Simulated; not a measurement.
# Au3Y3In3, a composed functional: a self-consistent calculation at fixed positions

Program: an electronic-structure code (development build), plane waves with its own PAW datasets. The cell is a known structure type with other elements put in, at an estimated volume, with no exact symmetry. It was generated, and needn't be a real material.

## Input

Lengths are in Å, energies in eV and positions fractional. Keys for the starting density, mixing and convergence are left out.

```yaml
crystal:
  lattice:
    - [3.6957379, 6.42726798, 0.25825721]
    - [-4.05342094, 6.6337758, 0.12288407]
    - [0.06876938, 0.11178576, 3.9879586]
  atoms:
    - { symbol: Au, position: [0.317028, 0.339037, 0.014147] }
    - { symbol: Au, position: [0.678358, 0.600265, 0.049487] }
    - { symbol: "Y", position: [0.560645, 0.38564, 0.589131] }
    - { symbol: "Y", position: [0.39988, 0.989397, 0.499545] }
    - { symbol: "Y", position: [0.978591, 0.585943, 0.447701] }
    - { symbol: Au, position: [0.979921, 0.003557, 0.523564] }
    - { symbol: In, position: [0.254886, 0.746069, 0.020052] }
    - { symbol: In, position: [0.711452, 0.061445, 0.998276] }
    - { symbol: In, position: [0.943843, 0.242454, 0.940614] }
kpoints:
  mp_grid: { grid: [3, 3, 5], shift: [0.5, 0.0, 0.0] }
magnetization:
  spin_polarized: false
scf:
  occupations: { method: gaussian, width: 0.0107 }
  lower_state_search: "off"
hamiltonian:
  pseudopotentials: { kind: paw }
  xc: { exchange: slater, correlation: pbe }
basis:
  ecutwfc: 420
```

## Result

- Free energy: -65631.7651 eV per cell, -7292.4183 eV per atom (its zero depends on the PAW datasets)
- Energy extrapolated to zero smearing: -65631.7648 eV per cell
- Valence electrons: 129
- k-points at the start of the run: 23
- Spin: not polarised

Electrons near each atom are the smooth valence density's integral over a sphere (radii in Å: Au 1.40, Y 1.40, In 1.40). The spheres may overlap, only waves up to 11 Å⁻¹ are summed, and the values aren't ionic charges.

| Atom | Electrons |
|---|---|
| Au 1 | 18.01 |
| Au 2 | 17.98 |
| Y 3 | 9.12 |
| Y 4 | 8.77 |
| Y 5 | 8.83 |
| Au 6 | 18.12 |
| In 7 | 11.56 |
| In 8 | 11.80 |
| In 9 | 11.84 |

Long-wave Fourier components of the smooth valence density, as its integral over the cell times exp(-iG·r), in electrons:

| h k l | d, Å | Re | Im |
|---|---|---|---|
| 0 1 0 | 6.821 | -0.64 | -9.87 |
| 1 1 0 | 6.515 | 15.1 | 0.64 |
| 1 0 0 | 6.496 | 3.29 | 4.80 |
| 0 0 1 | 3.981 | 21.7 | 0.25 |
| 1 2 0 | 3.881 | 30.3 | 8.40 |
| 1 -1 0 | 3.868 | 15.2 | 0.22 |
| 2 1 0 | 3.701 | 25.7 | 1.05 |
| 1 0 1 | 3.489 | -15.4 | 3.26 |
| 1 1 1 | 3.489 | -5.42 | 6.62 |
| 0 1 -1 | 3.441 | -27.8 | -11.2 |
| 0 1 1 | 3.435 | -10.3 | -0.72 |
| 0 2 0 | 3.410 | 9.98 | -6.79 |
| 1 1 -1 | 3.312 | -3.85 | -9.72 |
| 1 0 -1 | 3.307 | -13.2 | -1.01 |

This state isn't known to be the ground state.
